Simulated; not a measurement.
# CsCo2Sb2, PBE +U with spin-orbit coupling: a self-consistent calculation at fixed positions

Program: an electronic-structure code (development build), plane waves with its own PAW datasets. The cell is a known structure type with other elements put in, then strained and with its atoms displaced. It was generated, and needn't be a real material.

## Input

Lengths are in Å, energies in eV and positions fractional. Keys for the starting density, mixing and convergence are left out.

```yaml
crystal:
  lattice:
    - [0.024163, 4.150252, 0.002092]
    - [4.175128, 0.024163, 0.041707]
    - [2.023687, 2.083398, -7.429311]
  atoms:
    - { symbol: Cs, position: [0.016771, 0.997073, 0.993917] }
    - { symbol: Co, position: [0.758063, 0.236366, 0.494245], spin: 3, spin_axis: [0.25369, 0.26118, -0.93136] }
    - { symbol: Co, position: [0.126742, 0.722058, 0.552507], spin: 3, spin_axis: [0.25369, 0.26118, -0.93136] }
    - { symbol: Sb, position: [0.356939, 0.428324, 0.262656] }
    - { symbol: Sb, position: [0.57817, 0.540435, 0.756881] }
kpoints:
  mp_grid: { grid: [5, 5, 3], shift: [0.5, 0.0, 0.5] }
magnetization:
  noncollinear: true
  spin_orbit: true
scf:
  occupations: { method: fermi_dirac, width: 0.0538 }
hamiltonian:
  pseudopotentials: { kind: paw_fr }
  xc: pbe
  hubbard:
    sites: [{ species: Co, l: d, u_eff: 1.67 }]
    projectors: all-electron-ortho-atomic
basis:
  ecutwfc: 420
```

## Result

- Free energy: -28897.7933 eV per cell, -5779.5587 eV per atom (its zero depends on the PAW datasets)
- Energy extrapolated to zero smearing: -28897.7793 eV per cell
- Valence electrons: 73
- k-points at the start of the run: 75
- Spin: spinor wavefunctions
- Total spin moment of the cell: about (-0.2, 1.0, -3.6) μB

Electrons near each atom are the smooth valence density's integral over a sphere (radii in Å: Cs 1.40, Co 1.39, Sb 1.40). The spheres may overlap, only waves up to 11 Å⁻¹ are summed, and the values aren't ionic charges. The spin moments are the program's own, under a smooth weight round each atom that overlaps its neighbours', so an atom can show some of a neighbour's spin and they needn't add up to the total.

| Atom | Electrons | Spin moment (x, y, z), μB |
|---|---|---|
| Cs 1 | 6.80 | 0.00, 0.00, -0.01 |
| Co 2 | 16.23 | -0.08, 0.50, -1.77 |
| Co 3 | 16.30 | -0.10, 0.48, -1.71 |
| Sb 4 | 13.08 | 0.00, -0.01, 0.04 |
| Sb 5 | 13.24 | 0.00, -0.01, 0.03 |

Eigenvalues of the Hubbard occupation matrices (spin and orbital together):

- Co 2 3d: 0.14 0.18 0.80 0.86 0.90 0.94 0.96 0.97 0.98 0.99
- Co 3 3d: 0.16 0.21 0.79 0.87 0.90 0.93 0.96 0.98 0.98 0.98

Long-wave Fourier components of the smooth valence density, as its integral over the cell times exp(-iG·r), in electrons:

| h k l | d, Å | Re | Im |
|---|---|---|---|
| 0 0 1 | 7.450 | -24.4 | 4.94 |
| 0 1 0 | 4.041 | -17.0 | -2.08 |
| 1 0 0 | 3.999 | -1.06 | 0.16 |
| 0 1 1 | 3.999 | -6.31 | 0.02 |
| 1 0 1 | 3.997 | -15.1 | -3.63 |
| 0 0 2 | 3.725 | 8.18 | -4.59 |
| 0 1 -1 | 3.228 | 15.7 | 2.66 |
| 1 0 -1 | 3.186 | 2.31 | -4.39 |
| 1 0 2 | 3.183 | 19.2 | 1.15 |
| 0 1 2 | 3.164 | 28.8 | -1.43 |
| 1 1 1 | 2.960 | -5.01 | -4.67 |
| 1 -1 0 | 2.926 | -3.36 | -3.91 |
| 1 1 0 | 2.765 | 29.3 | 12.4 |
| 1 1 2 | 2.737 | 17.2 | 3.14 |

This state isn't known to be the ground state.
